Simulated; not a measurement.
# Sb3IrZr2, PBEsol: a self-consistent calculation at fixed positions

Program: an electronic-structure code (development build), plane waves with its own PAW datasets. The cell is a known structure type with other elements put in, at an estimated volume. It was generated, and needn't be a real material.

## Input

Lengths are in Å, energies in eV and positions fractional. Keys for the starting density, mixing and convergence are left out.

```yaml
crystal:
  lattice:
    - [3.918869, 0.0, 0.0]
    - [0.0, 3.918869, 0.0]
    - [0.0, 0.0, 8.588715]
  atoms:
    - { symbol: Sb, position: [0.5, 0.5, 0.0] }
    - { symbol: Ir, position: [0.0, 0.0, 0.0] }
    - { symbol: Zr, position: [0.0, 0.5, 0.734] }
    - { symbol: Zr, position: [0.5, 0.0, 0.266] }
    - { symbol: Sb, position: [0.0, 0.5, 0.382] }
    - { symbol: Sb, position: [0.5, 0.0, 0.618] }
kpoints:
  mp_grid: { grid: [5, 5, 2], shift: [0.5, 0.5, 0.0] }
magnetization:
  spin_polarized: false
scf:
  occupations: { method: fermi_dirac, width: 0.0912 }
  lower_state_search: "off"
hamiltonian:
  pseudopotentials: { kind: paw }
  xc: pbesol
basis:
  ecutwfc: 420
```

## Result

- Free energy: -39283.6783 eV per cell, -6547.2797 eV per atom (its zero depends on the PAW datasets)
- Energy extrapolated to zero smearing: -39283.6228 eV per cell
- Valence electrons: 86
- k-points at the start of the run: 12
- Spin: not polarised

Electrons near each atom are the smooth valence density's integral over a sphere (radii in Å: Sb 1.40, Ir 1.40, Zr 1.40). The spheres may overlap, only waves up to 11 Å⁻¹ are summed, and the values aren't ionic charges.

| Atom | Electrons |
|---|---|
| Sb 1 | 13.31 |
| Ir 2 | 15.94 |
| Zr 3 | 10.04 |
| Zr 4 | 10.04 |
| Sb 5 | 13.26 |
| Sb 6 | 13.26 |

Long-wave Fourier components of the smooth valence density, as its integral over the cell times exp(-iG·r), in electrons:

| h k l | d, Å | Re | Im |
|---|---|---|---|
| 0 0 1 | 8.589 | 7.05 | 0.00 |
| 0 0 2 | 4.294 | 10.1 | 0.00 |
| 0 1 0 | 3.919 | 1.63 | 0.00 |
| 1 0 0 | 3.919 | 1.63 | 0.00 |
| 0 1 1 | 3.565 | 1.48 | -0.33 |
| 0 1 -1 | 3.565 | 1.48 | 0.33 |
| 1 0 1 | 3.565 | 1.48 | 0.33 |
| 1 0 -1 | 3.565 | 1.48 | -0.33 |
| 0 1 2 | 2.895 | 1.01 | -14.9 |
| 0 1 -2 | 2.895 | 1.01 | 14.9 |
| 1 0 2 | 2.895 | 1.01 | 14.9 |
| 1 0 -2 | 2.895 | 1.01 | -14.9 |
| 0 0 3 | 2.863 | 31.7 | 0.00 |
| 1 1 0 | 2.771 | -9.70 | 0.00 |

This state isn't known to be the ground state.
